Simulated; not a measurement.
# Sn2Ce2Au2, PBE: a self-consistent calculation at fixed positions

Program: an electronic-structure code (development build), plane waves with its own PAW datasets. The cell is a known structure type with other elements put in, then strained and with its atoms displaced. It was generated, and needn't be a real material.

## Input

Lengths are in Å, energies in eV and positions fractional. Keys for the starting density, mixing and convergence are left out.

```yaml
crystal:
  lattice:
    - [2.416391, 4.156684, -0.001021]
    - [-2.39237, 4.142815, 0.008937]
    - [-0.015838, 0.007268, 7.67802]
  atoms:
    - { symbol: Sn, position: [0.671022, 0.673377, 0.51379] }
    - { symbol: Sn, position: [0.338439, 0.34931, 0.954454] }
    - { symbol: Ce, position: [0.000423, 0.976449, 0.257856] }
    - { symbol: Ce, position: [0.997562, 0.029189, 0.758957] }
    - { symbol: Au, position: [0.680468, 0.669721, 0.069641] }
    - { symbol: Au, position: [0.34113, 0.332858, 0.580856] }
kpoints:
  mp_grid: { grid: [4, 4, 3], shift: [0.5, 0.5, 0.0] }
magnetization:
  spin_polarized: false
scf:
  occupations: { method: fermi_dirac }
  lower_state_search: "off"
hamiltonian:
  pseudopotentials: { kind: paw }
  xc: pbe
basis:
  ecutwfc: 420
```

## Result

- Free energy: -51502.4040 eV per cell, -8583.7340 eV per atom (its zero depends on the PAW datasets)
- Energy extrapolated to zero smearing: -51502.1345 eV per cell
- Valence electrons: 90
- k-points at the start of the run: 24
- Spin: not polarised

Electrons near each atom are the smooth valence density's integral over a sphere (radii in Å: Sn 1.40, Ce 1.40, Au 1.40). The spheres may overlap, only waves up to 11 Å⁻¹ are summed, and the values aren't ionic charges.

| Atom | Electrons |
|---|---|
| Sn 1 | 12.34 |
| Sn 2 | 12.36 |
| Ce 3 | 9.27 |
| Ce 4 | 9.38 |
| Au 5 | 17.85 |
| Au 6 | 17.94 |

Long-wave Fourier components of the smooth valence density, as the integral over the cell of the density times exp(-iG·r), in electrons:

| h k l | d, Å | Re | Im |
|---|---|---|---|
| 0 0 1 | 7.678 | 0.18 | 5.79 |
| 1 0 0 | 4.171 | -10.5 | 1.41 |
| 0 1 0 | 4.150 | -11.3 | 0.68 |
| 1 1 0 | 4.150 | -11.2 | 1.95 |
| 0 0 2 | 3.839 | 21.5 | -17.7 |
| 1 0 -1 | 3.669 | -11.3 | 8.03 |
| 1 0 1 | 3.661 | 13.3 | 2.16 |
| 0 1 1 | 3.658 | 13.3 | 2.75 |
| 1 1 1 | 3.654 | -10.4 | -5.43 |
| 1 1 -1 | 3.648 | 10.5 | -3.21 |
| 0 1 -1 | 3.644 | -15.2 | 7.65 |
| 1 0 -2 | 2.828 | -25.8 | -5.30 |
| 0 1 2 | 2.825 | -17.7 | 10.5 |
| 1 0 2 | 2.821 | -16.7 | 10.5 |

This state isn't known to be the ground state. Spin polarisation was switched off, and a magnetic state may lie much lower.
